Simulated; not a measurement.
# Ga4Na, PBE: a self-consistent calculation at fixed positions

Program: an electronic-structure code (development build), plane waves with its own PAW datasets. The cell matches entry 7221112 of the Crystallography Open Database, at 1.011 times its volume per atom.

## Input

Lengths are in Å, energies in eV and positions fractional. Keys for the starting density, mixing and convergence are left out.

```yaml
crystal:
  lattice:
    - [0.0, 4.245658, 0.0]
    - [4.245658, 0.0, 0.0]
    - [2.122829, 2.122829, -5.656863]
  atoms:
    - { symbol: Ga, position: [0.75, 0.25, 0.5] }
    - { symbol: Ga, position: [0.25, 0.75, 0.5] }
    - { symbol: Na, position: [0.0, 0.0, 0.0] }
    - { symbol: Ga, position: [0.3888, 0.3888, 0.2224] }
    - { symbol: Ga, position: [0.6112, 0.6112, 0.7776] }
kpoints:
  mp_grid: { grid: [5, 5, 3], shift: [0.5, 0.5, 0.0] }
magnetization:
  spin_polarized: false
scf:
  occupations: { method: fermi_dirac }
  lower_state_search: "off"
hamiltonian:
  pseudopotentials: { kind: paw }
  xc: pbe
basis:
  ecutwfc: 420
```

## Result

- Free energy: -16619.2720 eV per cell, -3323.8544 eV per atom (its zero depends on the PAW datasets)
- Energy extrapolated to zero smearing: -16619.2537 eV per cell
- Valence electrons: 61
- k-points at the start of the run: 24
- Spin: not polarised

Electrons near each atom are the smooth valence density's integral over a sphere (radii in Å: Ga 1.40, Na 1.40). The spheres may overlap, only waves up to 11 Å⁻¹ are summed, and the values aren't ionic charges.

| Atom | Electrons |
|---|---|
| Ga 1 | 12.01 |
| Ga 2 | 12.01 |
| Na 3 | 8.20 |
| Ga 4 | 12.09 |
| Ga 5 | 12.09 |

Long-wave Fourier components of the smooth valence density, as its integral over the cell times exp(-iG·r), in electrons:

| h k l | d, Å | Re | Im |
|---|---|---|---|
| 0 0 1 | 5.657 | -11.0 | 0.00 |
| 0 1 0 | 3.975 | -8.58 | 0.00 |
| 0 1 1 | 3.975 | -8.57 | 0.00 |
| 1 0 0 | 3.975 | -8.58 | 0.00 |
| 1 0 1 | 3.975 | -8.57 | 0.00 |
| 1 1 1 | 3.002 | 6.59 | 0.00 |
| 1 -1 0 | 3.002 | 6.59 | 0.00 |
| 0 0 2 | 2.828 | 7.46 | 0.00 |
| 0 1 2 | 2.820 | 15.2 | 0.00 |
| 0 1 -1 | 2.820 | 15.2 | 0.00 |
| 1 0 2 | 2.820 | 15.2 | 0.00 |
| 1 0 -1 | 2.820 | 15.2 | 0.00 |
| 1 1 0 | 2.652 | 26.1 | 0.00 |
| 1 1 2 | 2.652 | 26.1 | 0.00 |

This state isn't known to be the ground state.
